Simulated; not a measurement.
# Rb6F18Ge3, a composed functional: a self-consistent calculation at fixed positions

Program: an electronic-structure code (development build), plane waves with its own PAW datasets. The cell is a slab in vacuum. It was generated, and needn't be a real material.

## Input

Lengths are in Å, energies in eV and positions fractional. Keys for the starting density, mixing and convergence are left out.

```yaml
crystal:
  lattice:
    - [5.806811, 0.0, 0.0]
    - [0.004207, -4.775401, 0.0]
    - [0.0, 0.0, 31.46979892]
  atoms:
    - { symbol: Rb, position: [0.958847, 0.698573, 0.37946138] }
    - { symbol: Rb, position: [0.473216, 0.6832, 0.54299979] }
    - { symbol: Rb, position: [0.980891, 0.715859, 0.69786234] }
    - { symbol: Rb, position: [0.466336, 0.343111, 0.32608725] }
    - { symbol: Rb, position: [0.949232, 0.298583, 0.48920458] }
    - { symbol: Rb, position: [0.471186, 0.317975, 0.64658533] }
    - { symbol: F, position: [0.648308, 0.243557, 0.41343564] }
    - { symbol: F, position: [0.208889, 0.198923, 0.57034382] }
    - { symbol: F, position: [0.711434, 0.237907, 0.72662161] }
    - { symbol: F, position: [0.980271, 0.222128, 0.3243946] }
    - { symbol: F, position: [0.483835, 0.204254, 0.4816541] }
    - { symbol: F, position: [0.944796, 0.220553, 0.63574257] }
    - { symbol: F, position: [0.276745, 0.238998, 0.40902213] }
    - { symbol: F, position: [0.741879, 0.218628, 0.57255556] }
    - { symbol: F, position: [0.266906, 0.184376, 0.72989977] }
    - { symbol: F, position: [0.742925, 0.773267, 0.29210053] }
    - { symbol: F, position: [0.245909, 0.800763, 0.45904916] }
    - { symbol: F, position: [0.735495, 0.79323, 0.61089184] }
    - { symbol: F, position: [0.197188, 0.799679, 0.29726735] }
    - { symbol: F, position: [0.674728, 0.808619, 0.45955579] }
    - { symbol: F, position: [0.184455, 0.781555, 0.62094143] }
    - { symbol: F, position: [0.47094, 0.842829, 0.39386884] }
    - { symbol: F, position: [0.972283, 0.787603, 0.55514485] }
    - { symbol: F, position: [0.472094, 0.821246, 0.70784798] }
    - { symbol: Ge, position: [0.969201, 0.057891, 0.27010023] }
    - { symbol: Ge, position: [0.489069, 0.018329, 0.42820522] }
    - { symbol: Ge, position: [0.956477, 0.002487, 0.59216887] }
kpoints:
  mp_grid: { grid: [3, 4, 1], shift: [0.5, 0.0, 0.0] }
magnetization:
  spin_polarized: false
scf:
  occupations: { method: fermi_dirac, width: 0.045 }
  lower_state_search: "off"
hamiltonian:
  pseudopotentials: { kind: paw }
  xc: { exchange: r2scan, correlation: pbesol }
efield:
  axis: 3
  dipole_correction: true
basis:
  ecutwfc: 500
```

## Result

- Free energy: -47245.4049 eV per cell, -1749.8298 eV per atom (its zero depends on the PAW datasets)
- Energy extrapolated to zero smearing: -47245.3553 eV per cell
- Valence electrons: 222
- k-points at the start of the run: 7
- Spin: not polarised

Electrons near each atom are the smooth valence density's integral over a sphere (radii in Å: Rb 1.40, F 0.96, Ge 1.40). The spheres may overlap, only waves up to 11 Å⁻¹ are summed, and the values aren't ionic charges.

| Atom | Electrons |
|---|---|
| Rb 1 | 7.45 |
| Rb 2 | 7.48 |
| Rb 3 | 7.46 |
| Rb 4 | 7.47 |
| Rb 5 | 7.46 |
| Rb 6 | 7.48 |
| F 7 | 7.08 |
| F 8 | 6.78 |
| F 9 | 6.46 |
| F 10 | 6.75 |
| F 11 | 6.79 |
| F 12 | 6.85 |
| F 13 | 6.87 |
| F 14 | 6.85 |
| F 15 | 6.42 |
| F 16 | 6.71 |
| F 17 | 6.75 |
| F 18 | 6.86 |
| F 19 | 6.72 |
| F 20 | 6.83 |
| F 21 | 6.77 |
| F 22 | 7.31 |
| F 23 | 6.99 |
| F 24 | 6.45 |
| Ge 25 | 12.92 |
| Ge 26 | 19.15 |
| Ge 27 | 16.72 |

Long-wave Fourier components of the smooth valence density, as the integral over the cell of the density times exp(-iG·r), in electrons:

| h k l | d, Å | Re | Im |
|---|---|---|---|
| 0 0 1 | 31.470 | -145 | -1.01 |
| 0 0 2 | 15.735 | 9.20 | -2.19 |
| 0 0 3 | 10.490 | 40.8 | 5.57 |
| 0 0 4 | 7.867 | -8.00 | -1.43 |
| 0 0 5 | 6.294 | -0.89 | -11.0 |
| 1 0 0 | 5.807 | 5.97 | 5.72 |
| 1 0 1 | 5.710 | 3.19 | -2.70 |
| 1 0 -1 | 5.710 | 5.18 | -4.18 |
| 1 0 2 | 5.448 | -11.6 | -25.9 |
| 1 0 -2 | 5.448 | -24.9 | 25.8 |
| 0 0 6 | 5.245 | -41.2 | 22.6 |
| 1 0 3 | 5.080 | 3.76 | 51.4 |
| 1 0 -3 | 5.080 | 25.6 | -50.3 |
| 0 1 0 | 4.775 | 48.9 | -6.47 |

This state isn't known to be the ground state.
